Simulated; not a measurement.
# Eu4Pd2Si6, BLYP: a self-consistent calculation at fixed positions

Program: an electronic-structure code (development build), plane waves with its own PAW datasets. The cell matches entry 7222803 of the Crystallography Open Database, at 1.048 times its volume per atom.

## Input

Lengths are in Å, energies in eV and positions fractional. Keys for the starting density, mixing and convergence are left out.

```yaml
crystal:
  lattice:
    - [4.224278, 7.316662, 0.0]
    - [-4.224278, 7.316662, 0.0]
    - [0.0, 0.0, 4.426788]
  atoms:
    - { symbol: Eu, position: [0.5, 0.5, 0.0] }
    - { symbol: Eu, position: [0.5, 0.0, 0.0] }
    - { symbol: Eu, position: [0.0, 0.5, 0.0] }
    - { symbol: Pd, position: [0.3333, 0.3334, 0.5] }
    - { symbol: Pd, position: [0.6666, 0.6667, 0.5] }
    - { symbol: Si, position: [0.16376, 0.16376, 0.5] }
    - { symbol: Si, position: [0.83624, 0.32752, 0.5] }
    - { symbol: Si, position: [0.67248, 0.16376, 0.5] }
    - { symbol: Si, position: [0.83624, 0.83624, 0.5] }
    - { symbol: Si, position: [0.16376, 0.67248, 0.5] }
    - { symbol: Si, position: [0.32752, 0.83624, 0.5] }
    - { symbol: Eu, position: [0.0, 0.0, 0.0] }
kpoints:
  mp_grid: { grid: [3, 3, 4], shift: [0.0, 0.0, 0.5] }
magnetization:
  spin_polarized: false
scf:
  occupations: { method: gaussian, width: 0.2173 }
  lower_state_search: "off"
hamiltonian:
  pseudopotentials: { kind: paw }
  xc: blyp
basis:
  ecutwfc: 420
```

## Result

- Free energy: -52944.6655 eV per cell, -4412.0555 eV per atom (its zero depends on the PAW datasets)
- Energy extrapolated to zero smearing: -52944.0234 eV per cell
- Valence electrons: 128
- k-points at the start of the run: 8
- Spin: not polarised

Electrons near each atom are the smooth valence density's integral over a sphere (radii in Å: Eu 1.40, Pd 1.40, Si 1.40). The spheres may overlap, only waves up to 11 Å⁻¹ are summed, and the values aren't ionic charges.

| Atom | Electrons |
|---|---|
| Eu 1 | 14.69 |
| Eu 2 | 14.69 |
| Eu 3 | 14.69 |
| Pd 4 | 17.41 |
| Pd 5 | 17.41 |
| Si 6 | 3.45 |
| Si 7 | 3.45 |
| Si 8 | 3.45 |
| Si 9 | 3.45 |
| Si 10 | 3.45 |
| Si 11 | 3.45 |
| Eu 12 | 14.73 |

Long-wave Fourier components of the smooth valence density, as its integral over the cell times exp(-iG·r), in electrons:

| h k l | d, Å | Re | Im |
|---|---|---|---|
| 0 1 0 | 7.317 | -12.9 | 0.01 |
| 1 0 0 | 7.317 | -12.9 | -0.01 |
| 1 1 0 | 7.317 | -12.9 | 0.00 |
| 0 0 1 | 4.427 | 7.38 | 0.00 |
| 1 -1 0 | 4.224 | 24.4 | 0.02 |
| 1 2 0 | 4.224 | 24.4 | -0.01 |
| 2 1 0 | 4.224 | 24.4 | 0.01 |
| 0 1 1 | 3.788 | 11.6 | 0.00 |
| 0 1 -1 | 3.788 | 11.6 | 0.00 |
| 1 0 1 | 3.788 | 11.6 | 0.00 |
| 1 0 -1 | 3.788 | 11.6 | 0.00 |
| 1 1 1 | 3.788 | 11.6 | 0.00 |
| 1 1 -1 | 3.788 | 11.6 | 0.00 |
| 0 2 0 | 3.658 | 26.3 | 0.01 |

A later search on this cell and these settings reached a state 4.7 meV per atom lower, so the state above isn't the ground state.
